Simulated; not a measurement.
# Nb2P2S2, a composed functional: a self-consistent calculation at fixed positions

Program: an electronic-structure code (development build), plane waves with its own PAW datasets. The cell is strained, with displaced atoms. It was generated, and needn't be a real material.

## Input

Lengths are in Å, energies in eV and positions fractional. Keys for the starting density, mixing and convergence are left out.

```yaml
crystal:
  lattice:
    - [0.012963, -0.110749, 4.783191]
    - [3.562154, -0.044265, 0.009432]
    - [1.698117, 6.034456, -2.526107]
  atoms:
    - { symbol: Nb, position: [0.636522, 0.923146, 0.259375] }
    - { symbol: Nb, position: [0.409809, 0.073601, 0.773035] }
    - { symbol: P, position: [0.263944, 0.430805, 0.988643] }
    - { symbol: P, position: [0.784308, 0.47977, 0.023655] }
    - { symbol: S, position: [0.214744, 0.818802, 0.392985] }
    - { symbol: S, position: [0.774192, 0.260436, 0.564325] }
kpoints:
  mp_grid: { grid: [4, 5, 3], shift: [0.0, 0.5, 0.0] }
magnetization:
  spin_polarized: false
scf:
  occupations: { method: cold, width: 0.0338 }
  lower_state_search: "off"
hamiltonian:
  pseudopotentials: { kind: paw }
  xc:
    exchange: { pbe: { weight: 1.0, kappa: 0.47, mu: 0.1054 } }
    correlation: { pbe: { weight: 1.0, beta: 0.0452 } }
basis:
  ecutwfc: 420
```

## Result

- Free energy: -12196.4249 eV per cell, -2032.7375 eV per atom (its zero depends on the PAW datasets)
- Energy extrapolated to zero smearing: -12196.4246 eV per cell
- Valence electrons: 48
- k-points at the start of the run: 31
- Spin: not polarised

Electrons near each atom are the smooth valence density's integral over a sphere (radii in Å: Nb 1.40, P 1.39, S 1.32). The spheres may overlap, only waves up to 11 Å⁻¹ are summed, and the values aren't ionic charges.

| Atom | Electrons |
|---|---|
| Nb 1 | 11.53 |
| Nb 2 | 11.36 |
| P 3 | 4.91 |
| P 4 | 4.78 |
| S 5 | 5.35 |
| S 6 | 5.37 |

Long-wave Fourier components of the smooth valence density, as its integral over the cell times exp(-iG·r), in electrons:

| h k l | d, Å | Re | Im |
|---|---|---|---|
| 0 0 1 | 5.995 | 0.32 | -1.51 |
| 1 0 -1 | 4.512 | -10.4 | 0.32 |
| 1 0 0 | 4.371 | -12.1 | 2.02 |
| 0 1 0 | 3.437 | 10.6 | -1.45 |
| 0 1 1 | 3.391 | 5.48 | -2.02 |
| 1 0 -2 | 3.138 | 4.83 | 1.64 |
| 1 0 1 | 2.998 | 5.07 | -2.72 |
| 0 0 2 | 2.998 | -7.27 | 3.19 |
| 1 1 0 | 2.862 | -8.32 | 0.65 |
| 1 -1 -1 | 2.849 | -6.69 | 1.03 |
| 0 1 -1 | 2.692 | -9.73 | -0.34 |
| 1 1 -1 | 2.632 | -6.76 | 1.27 |
| 0 1 2 | 2.627 | -14.8 | 1.34 |
| 1 -1 -2 | 2.581 | 1.09 | -0.18 |

This state isn't known to be the ground state.
